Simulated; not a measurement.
# Ga4Ca, PBE: a self-consistent calculation at fixed positions

Program: an electronic-structure code (development build), plane waves with its own PAW datasets. The cell is a known structure type with other elements put in, then strained and with its atoms displaced. It was generated, and needn't be a real material.

## Input

Lengths are in Å, energies in eV and positions fractional. Keys for the starting density, mixing and convergence are left out.

```yaml
crystal:
  lattice:
    - [-0.101908, 4.343464, 0.065532]
    - [4.290133, -0.101908, 0.04096]
    - [2.039845, 2.033955, -5.637572]
  atoms:
    - { symbol: Ga, position: [0.412284, 0.442209, 0.197714] }
    - { symbol: Ga, position: [0.726322, 0.640294, 0.738238] }
    - { symbol: Ca, position: [0.921355, 0.02239, 0.018334] }
    - { symbol: Ga, position: [0.753488, 0.259283, 0.490259] }
    - { symbol: Ga, position: [0.298882, 0.651177, 0.466819] }
kpoints:
  mp_grid: { grid: [5, 5, 3], shift: [0.0, 0.0, 0.0] }
magnetization:
  spin_polarized: false
scf:
  occupations: { method: fermi_dirac }
  lower_state_search: "off"
hamiltonian:
  pseudopotentials: { kind: paw }
  xc: pbe
basis:
  ecutwfc: 420
```

## Result

- Free energy: -16949.3393 eV per cell, -3389.8679 eV per atom (its zero depends on the PAW datasets)
- Energy extrapolated to zero smearing: -16949.3112 eV per cell
- Valence electrons: 62
- k-points at the start of the run: 38
- Spin: not polarised

Electrons near each atom are the smooth valence density's integral over a sphere (radii in Å: Ga 1.40, Ca 1.40). The spheres may overlap, only waves up to 11 Å⁻¹ are summed, and the values aren't ionic charges.

| Atom | Electrons |
|---|---|
| Ga 1 | 12.35 |
| Ga 2 | 12.14 |
| Ca 3 | 8.41 |
| Ga 4 | 12.06 |
| Ga 5 | 12.33 |

Long-wave Fourier components of the smooth valence density, as its integral over the cell times exp(-iG·r), in electrons:

| h k l | d, Å | Re | Im |
|---|---|---|---|
| 0 0 1 | 5.688 | -11.9 | -3.46 |
| 1 0 0 | 4.096 | -7.36 | 8.72 |
| 0 1 0 | 4.038 | -16.3 | 1.45 |
| 1 0 1 | 4.012 | -10.4 | 6.90 |
| 0 1 1 | 3.984 | 0.05 | 2.45 |
| 1 -1 0 | 3.124 | 6.83 | 7.52 |
| 1 1 1 | 2.979 | 4.10 | -11.5 |
| 1 0 -1 | 2.900 | 19.0 | -6.03 |
| 0 1 -1 | 2.869 | 17.5 | -3.20 |
| 0 0 2 | 2.844 | 6.20 | -3.29 |
| 1 0 2 | 2.812 | 10.9 | 1.22 |
| 0 1 2 | 2.812 | 9.04 | -4.67 |
| 1 -1 -1 | 2.747 | 12.2 | -3.01 |
| 1 -1 1 | 2.730 | 27.6 | -2.09 |

This state isn't known to be the ground state.
